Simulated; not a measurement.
# Mn4Si4, PBE: a self-consistent calculation at fixed positions

Program: an electronic-structure code (development build), plane waves with its own PAW datasets. The cell is a known structure type with other elements put in, at an estimated volume. It was generated, and needn't be a real material.

## Input

Lengths are in Å, energies in eV and positions fractional. Keys for the starting density, mixing and convergence are left out.

```yaml
crystal:
  lattice:
    - [6.40721757, 0.0, 0.0]
    - [0.0, 3.42849325, 0.0]
    - [0.0, 0.0, 4.77645278]
  atoms:
    - { symbol: Mn, position: [0.17588, 0.25, 0.12083], spin: 4.5, spin_axis: [-0.89309, 0.10756, 0.43683] }
    - { symbol: Mn, position: [0.32412, 0.75, 0.62083], spin: 4.5, spin_axis: [0.28479, -0.60145, 0.74642] }
    - { symbol: Mn, position: [0.67588, 0.25, 0.37917], spin: 4.5, spin_axis: [-0.41019, 0.60874, 0.6791] }
    - { symbol: Mn, position: [0.82412, 0.75, 0.87917], spin: 4.5, spin_axis: [0.60867, -0.09716, -0.78745] }
    - { symbol: Si, position: [0.0341, 0.25, 0.6128] }
    - { symbol: Si, position: [0.4659, 0.75, 0.1128] }
    - { symbol: Si, position: [0.5341, 0.25, 0.8872] }
    - { symbol: Si, position: [0.9659, 0.75, 0.3872] }
kpoints:
  mp_grid: { grid: [3, 5, 4], shift: [0.5, 0.0, 0.5] }
magnetization:
  noncollinear: true
  spin_orbit: false
scf:
  occupations: { method: fermi_dirac }
hamiltonian:
  pseudopotentials: { kind: paw }
  xc: pbe
basis:
  ecutwfc: 420
```

## Result

- Free energy: -18137.2162 eV per cell, -2267.1520 eV per atom (its zero depends on the PAW datasets)
- Energy extrapolated to zero smearing: -18137.1300 eV per cell
- Valence electrons: 76
- k-points at the start of the run: 36
- Spin: spinor wavefunctions
- Total spin moment of the cell: about (0.0, 0.0, 0.0) μB

Electrons near each atom are the smooth valence density's integral over a sphere (radii in Å: Mn 1.40, Si 1.40). The spheres may overlap, only waves up to 11 Å⁻¹ are summed, and the values aren't ionic charges. The spin moments are the program's own, under a smooth weight round each atom that overlaps its neighbours', so an atom can show some of a neighbour's spin and they needn't add up to the total.

| Atom | Electrons | Spin moment (x, y, z), μB |
|---|---|---|
| Mn 1 | 14.60 | -0.56, -0.75, -2.19 |
| Mn 2 | 14.60 | 0.52, 0.72, 2.21 |
| Mn 3 | 14.60 | 0.56, 0.75, 2.19 |
| Mn 4 | 14.60 | -0.52, -0.72, -2.21 |
| Si 5 | 4.29 | 0.00, 0.00, 0.01 |
| Si 6 | 4.29 | 0.00, 0.00, -0.01 |
| Si 7 | 4.29 | 0.00, 0.00, -0.01 |
| Si 8 | 4.29 | 0.00, 0.00, 0.01 |

Long-wave Fourier components of the smooth valence density, as its integral over the cell times exp(-iG·r), in electrons:

| h k l | d, Å | Re | Im |
|---|---|---|---|
| 1 0 1 | 3.829 | 9.82 | 0.00 |
| 1 0 -1 | 3.829 | 9.82 | 0.00 |
| 2 0 0 | 3.204 | -21.0 | 0.00 |
| 0 1 1 | 2.785 | -25.1 | 0.00 |
| 0 1 -1 | 2.785 | 25.1 | 0.00 |
| 2 0 1 | 2.661 | -20.5 | 0.00 |
| 2 0 -1 | 2.661 | 20.5 | 0.00 |
| 1 1 1 | 2.554 | -23.8 | 0.00 |
| 1 1 -1 | 2.554 | -23.8 | 0.00 |
| 1 -1 1 | 2.554 | 23.8 | 0.00 |
| 1 -1 -1 | 2.554 | 23.8 | 0.00 |
| 0 0 2 | 2.388 | 2.39 | 0.00 |
| 2 1 0 | 2.341 | -28.4 | 0.00 |
| 2 -1 0 | 2.341 | 28.4 | 0.00 |

This state isn't known to be the ground state.
